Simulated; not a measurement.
# Rh9Lu3B3, r2SCAN: a self-consistent calculation at fixed positions

Program: an electronic-structure code (development build), plane waves with its own PAW datasets. The cell is a slab in vacuum. It was generated, and needn't be a real material.

## Input

Lengths are in Å, energies in eV and positions fractional. Keys for the starting density, mixing and convergence are left out.

```yaml
crystal:
  lattice:
    - [3.995126, 0.0, 0.0]
    - [-0.001104, 3.997177, 0.0]
    - [0.0, 0.0, 27.13833564]
  atoms:
    - { symbol: Rh, position: [0.486718, 0.022887, 0.31983219] }
    - { symbol: Rh, position: [0.479378, 0.031609, 0.46789213] }
    - { symbol: Rh, position: [0.535803, 0.010521, 0.61401712] }
    - { symbol: Rh, position: [0.475255, 0.531324, 0.39204985] }
    - { symbol: Rh, position: [0.542147, 0.490129, 0.54186408] }
    - { symbol: Rh, position: [0.513581, 0.490336, 0.68678993] }
    - { symbol: Rh, position: [0.977489, 0.495137, 0.31544021] }
    - { symbol: Rh, position: [0.983884, 0.510791, 0.46996438] }
    - { symbol: Rh, position: [0.99832, 0.515718, 0.61720041] }
    - { symbol: Lu, position: [0.011192, 0.004189, 0.39767256] }
    - { symbol: Lu, position: [0.018, 0.964133, 0.53690667] }
    - { symbol: Lu, position: [0.031202, 0.976911, 0.68524859] }
    - { symbol: B, position: [0.524853, 0.495714, 0.31321007] }
    - { symbol: B, position: [0.496616, 0.498679, 0.46583676] }
    - { symbol: B, position: [0.515657, 0.492033, 0.61750515] }
kpoints:
  mp_grid: { grid: [5, 5, 1], shift: [0.5, 0.0, 0.0] }
magnetization:
  spin_polarized: false
scf:
  occupations: { method: fermi_dirac }
  lower_state_search: "off"
hamiltonian:
  pseudopotentials: { kind: paw }
  xc: r2scan
efield:
  axis: 3
  dipole_correction: true
basis:
  ecutwfc: 500
```

## Result

- Free energy: -102443.7083 eV per cell, -6829.5806 eV per atom (its zero depends on the PAW datasets)
- Energy extrapolated to zero smearing: -102443.5511 eV per cell
- Valence electrons: 237
- k-points at the start of the run: 13
- Spin: not polarised

Electrons near each atom are the smooth valence density's integral over a sphere (radii in Å: Rh 1.40, Lu 1.40, B 1.15). The spheres may overlap, only waves up to 11 Å⁻¹ are summed, and the values aren't ionic charges.

| Atom | Electrons |
|---|---|
| Rh 1 | 16.58 |
| Rh 2 | 16.95 |
| Rh 3 | 16.86 |
| Rh 4 | 16.69 |
| Rh 5 | 16.80 |
| Rh 6 | 16.63 |
| Rh 7 | 16.58 |
| Rh 8 | 16.94 |
| Rh 9 | 16.90 |
| Lu 10 | 23.16 |
| Lu 11 | 23.26 |
| Lu 12 | 23.07 |
| B 13 | 3.73 |
| B 14 | 3.98 |
| B 15 | 4.13 |

Long-wave Fourier components of the smooth valence density, as its integral over the cell times exp(-iG·r), in electrons:

| h k l | d, Å | Re | Im |
|---|---|---|---|
| 0 0 1 | 27.138 | -168 | 6.73 |
| 0 0 2 | 13.569 | 31.8 | -4.24 |
| 0 0 3 | 9.046 | 47.5 | -4.46 |
| 0 0 4 | 6.785 | -26.5 | 8.16 |
| 0 0 5 | 5.428 | -26.0 | -1.35 |
| 0 0 6 | 4.523 | 31.2 | -9.75 |
| 0 1 0 | 3.997 | 14.0 | 4.01 |
| 1 0 0 | 3.995 | 15.1 | -1.06 |
| 0 1 1 | 3.954 | -15.3 | 0.44 |
| 0 1 -1 | 3.954 | -7.06 | -7.43 |
| 1 0 1 | 3.953 | -12.5 | 4.85 |
| 1 0 -1 | 3.953 | -10.2 | -4.38 |
| 0 0 7 | 3.877 | 7.49 | 15.5 |
| 0 1 2 | 3.834 | 8.65 | 2.01 |

This state isn't known to be the ground state.
